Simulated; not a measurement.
# H3N6YSr4, r2SCAN: a self-consistent calculation at fixed positions

Program: an electronic-structure code (development build), plane waves with its own PAW datasets. The cell is a known structure type with other elements put in, then strained and with its atoms displaced. It was generated, and needn't be a real material.

## Input

Lengths are in Å, energies in eV and positions fractional. Keys for the starting density, mixing and convergence are left out.

```yaml
crystal:
  lattice:
    - [-3.939266, 3.941893, 3.930803]
    - [3.946252, -3.943922, 3.939818]
    - [3.933487, 3.938144, -3.932831]
  atoms:
    - { symbol: H, position: [0.998788, 0.498587, 0.503119] }
    - { symbol: H, position: [0.50525, 0.996203, 0.497782] }
    - { symbol: H, position: [0.507319, 0.503966, 0.992177] }
    - { symbol: "N", position: [0.999694, 0.320008, 0.314823] }
    - { symbol: "N", position: [0.325348, 0.010933, 0.321509] }
    - { symbol: "N", position: [0.005498, 0.680679, 0.685455] }
    - { symbol: "N", position: [0.683171, 0.999863, 0.685645] }
    - { symbol: "N", position: [0.30375, 0.318316, 0.99577] }
    - { symbol: "N", position: [0.689078, 0.677837, 0.993395] }
    - { symbol: "Y", position: [0.001817, 0.999243, 0.987168] }
    - { symbol: Sr, position: [0.494607, 0.501959, 0.5078] }
    - { symbol: Sr, position: [0.493545, 0.995192, 0.990498] }
    - { symbol: Sr, position: [0.994936, 0.997939, 0.489875] }
    - { symbol: Sr, position: [0.003089, 0.503669, 0.991624] }
kpoints:
  mp_grid: { grid: [3, 3, 3], shift: [0.0, 0.5, 0.0] }
magnetization:
  spin_polarized: false
scf:
  occupations: { method: gaussian, width: 0.0349 }
  lower_state_search: "off"
hamiltonian:
  pseudopotentials: { kind: paw }
  xc: r2scan
basis:
  ecutwfc: 500
```

## Result

- Free energy: -20439.1166 eV per cell, -1459.9369 eV per atom (its zero depends on the PAW datasets)
- Energy extrapolated to zero smearing: -20439.1107 eV per cell
- Valence electrons: 84
- k-points at the start of the run: 14
- Spin: not polarised

Electrons near each atom are the smooth valence density's integral over a sphere (radii in Å: H 0.66, N 1.02, Y 1.40, Sr 1.40). The spheres may overlap, only waves up to 11 Å⁻¹ are summed, and the values aren't ionic charges.

| Atom | Electrons |
|---|---|
| H 1 | 0.59 |
| H 2 | 0.58 |
| H 3 | 0.57 |
| N 4 | 4.59 |
| N 5 | 4.59 |
| N 6 | 4.64 |
| N 7 | 4.63 |
| N 8 | 4.59 |
| N 9 | 4.64 |
| Y 10 | 8.90 |
| Sr 11 | 8.02 |
| Sr 12 | 8.01 |
| Sr 13 | 8.01 |
| Sr 14 | 8.03 |

Long-wave Fourier components of the smooth valence density, as its integral over the cell times exp(-iG·r), in electrons:

| h k l | d, Å | Re | Im |
|---|---|---|---|
| 1 -1 0 | 5.576 | 9.10 | 0.39 |
| 0 1 0 | 5.574 | 9.00 | 0.31 |
| 0 1 -1 | 5.570 | 9.48 | 0.56 |
| 0 0 1 | 5.568 | 9.42 | 1.88 |
| 1 0 0 | 5.567 | 9.66 | -0.60 |
| 1 0 -1 | 5.564 | 9.86 | -0.24 |
| 1 -1 1 | 3.940 | -4.41 | -0.50 |
| 1 -1 -1 | 3.940 | -4.24 | -0.32 |
| 1 1 -1 | 3.935 | -4.67 | -0.95 |
| 1 -2 0 | 3.220 | -6.02 | -0.16 |
| 1 -2 1 | 3.219 | -7.23 | -0.02 |
| 0 2 -1 | 3.218 | -5.66 | -0.76 |
| 2 -1 0 | 3.216 | -5.23 | 0.13 |
| 0 1 1 | 3.216 | -6.44 | 0.14 |

This state isn't known to be the ground state.
